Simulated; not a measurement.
# B4Tb2, r2SCAN: a self-consistent calculation at fixed positions

Program: an electronic-structure code (development build), plane waves with its own PAW datasets. The cell matches entry 1510844 of the Crystallography Open Database, at 1.026 times its volume per atom.

## Input

Lengths are in Å, energies in eV and positions fractional. Keys for the starting density, mixing and convergence are left out.

```yaml
crystal:
  lattice:
    - [3.324539, 0.0, 0.0]
    - [-3.324539, 5.75827139, 0.0]
    - [0.0, 0.0, 3.92211488]
  atoms:
    - { symbol: B, position: [0.3333, 0.33335, 0.5] }
    - { symbol: B, position: [0.3333, 0.83335, 0.5] }
    - { symbol: B, position: [0.6666, 0.16665, 0.5] }
    - { symbol: B, position: [0.6666, 0.66665, 0.5] }
    - { symbol: Tb, position: [0.0, 0.0, 0.0] }
    - { symbol: Tb, position: [0.0, 0.5, 0.0] }
kpoints:
  mp_grid: { grid: [6, 3, 5], shift: [0.0, 0.0, 0.0] }
magnetization:
  spin_polarized: true
scf:
  occupations: { method: cold, width: 0.0139 }
hamiltonian:
  pseudopotentials: { kind: paw }
  xc: r2scan
basis:
  ecutwfc: 500
```

## Result

- Free energy: -20543.7859 eV per cell, -3423.9643 eV per atom (its zero depends on the PAW datasets)
- Energy extrapolated to zero smearing: -20543.7859 eV per cell
- Valence electrons: 50
- k-points at the start of the run: 46 (the crystal's symmetry wasn't imposed)
- Spin: collinear
- Total spin moment of the cell: about 12.6 μB

Electrons near each atom are the smooth valence density's integral over a sphere (radii in Å: B 1.15, Tb 1.40). The spheres may overlap, only waves up to 11 Å⁻¹ are summed, and the values aren't ionic charges. The spin moments are the program's own, from other spheres that don't overlap.

| Atom | Electrons | Spin moment, μB |
|---|---|---|
| B 1 | 2.91 | -0.02 |
| B 2 | 2.91 | -0.02 |
| B 3 | 2.91 | -0.02 |
| B 4 | 2.91 | -0.02 |
| Tb 5 | 16.87 | 6.19 |
| Tb 6 | 16.87 | 6.19 |

Long-wave Fourier components of the smooth valence density, as its integral over the cell times exp(-iG·r), in electrons:

| h k l | d, Å | Re | Im |
|---|---|---|---|
| 0 0 1 | 3.922 | 19.7 | 0.00 |
| 0 2 0 | 2.879 | 19.5 | 0.00 |
| 1 0 0 | 2.879 | 19.5 | 0.00 |
| 1 -2 0 | 2.879 | 19.5 | 0.00 |
| 0 2 1 | 2.321 | 19.7 | 0.00 |
| 0 2 -1 | 2.321 | 19.7 | 0.00 |
| 1 0 1 | 2.321 | 19.7 | 0.00 |
| 1 0 -1 | 2.321 | 19.7 | 0.00 |
| 1 -2 1 | 2.321 | 19.7 | 0.00 |
| 1 -2 -1 | 2.321 | 19.7 | 0.00 |
| 0 0 2 | 1.961 | 16.2 | 0.00 |
| 0 3 1 | 1.724 | -0.04 | 0.00 |
| 0 3 -1 | 1.724 | 0.04 | 0.00 |
| 1 2 0 | 1.662 | 11.6 | 0.00 |

This state isn't known to be the ground state. An open f shell has many self-consistent states, and a run often ends in a higher one.
